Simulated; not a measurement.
# Te2NaF6W, a composed functional: a self-consistent calculation at fixed positions

Program: an electronic-structure code (development build), plane waves with its own PAW datasets. The cell is a known structure type with other elements put in, at an estimated volume. It was generated, and needn't be a real material.

## Input

Lengths are in Å, energies in eV and positions fractional. Keys for the starting density, mixing and convergence are left out.

```yaml
crystal:
  lattice:
    - [0.0, 4.216613, 4.216613]
    - [4.216613, 0.0, 4.216613]
    - [4.216613, 4.216613, 0.0]
  atoms:
    - { symbol: Te, position: [0.25, 0.25, 0.25] }
    - { symbol: Te, position: [0.75, 0.75, 0.75] }
    - { symbol: Na, position: [0.5, 0.5, 0.5] }
    - { symbol: F, position: [0.76, 0.24, 0.24] }
    - { symbol: F, position: [0.24, 0.76, 0.24] }
    - { symbol: F, position: [0.24, 0.76, 0.76] }
    - { symbol: F, position: [0.76, 0.24, 0.76] }
    - { symbol: F, position: [0.24, 0.24, 0.76] }
    - { symbol: F, position: [0.76, 0.76, 0.24] }
    - { symbol: W, position: [0.0, 0.0, 0.0] }
kpoints:
  mp_grid: { grid: [2, 2, 2], shift: [0, 0, 0] }
magnetization:
  spin_polarized: false
scf:
  occupations: { method: cold, width: 0.2702 }
hamiltonian:
  pseudopotentials: { kind: paw }
  xc:
    exchange: pbe
    correlation: pbe
    exx: { coeff: 0.338, omega: 0.182 }
basis:
  ecutwfc: 420
```

## Result

The hybrid ran on the mesh above. Its free energy and density were then corrected to a 4×4×4 mesh, by adding the change that a PBE run showed between the two meshes.

- Free energy: -30686.3827 eV per cell, -3068.6383 eV per atom (its zero depends on the PAW datasets)
- Valence electrons: 97
- k-points at the start of the run: 3
- Spin: not polarised

Electrons near each atom are the smooth valence density's integral over a sphere (radii in Å: Te 1.40, Na 1.40, F 0.96, W 1.40). The spheres may overlap, only waves up to 11 Å⁻¹ are summed, and the values aren't ionic charges.

| Atom | Electrons |
|---|---|
| Te 1 | 13.81 |
| Te 2 | 13.81 |
| Na 3 | 8.56 |
| F 4 | 6.74 |
| F 5 | 6.74 |
| F 6 | 6.74 |
| F 7 | 6.74 |
| F 8 | 6.74 |
| F 9 | 6.74 |
| W 10 | 12.30 |

Long-wave Fourier components of the smooth valence density, as its integral over the cell times exp(-iG·r), in electrons:

| h k l | d, Å | Re | Im |
|---|---|---|---|
| 0 0 1 | 4.869 | 4.85 | 0.00 |
| 0 1 0 | 4.869 | 4.85 | 0.00 |
| 1 0 0 | 4.869 | 4.85 | 0.00 |
| 1 1 1 | 4.869 | 4.85 | 0.00 |
| 0 1 1 | 4.217 | 5.70 | 0.00 |
| 1 0 1 | 4.217 | 5.70 | 0.00 |
| 1 1 0 | 4.217 | 5.70 | 0.00 |
| 0 1 -1 | 2.982 | 21.4 | 0.00 |
| 1 0 -1 | 2.982 | 21.4 | 0.00 |
| 1 1 2 | 2.982 | 21.4 | 0.00 |
| 1 2 1 | 2.982 | 21.4 | 0.00 |
| 1 -1 0 | 2.982 | 21.4 | 0.00 |
| 2 1 1 | 2.982 | 21.4 | 0.00 |
| 0 1 2 | 2.543 | -1.03 | 0.00 |

This state isn't known to be the ground state.
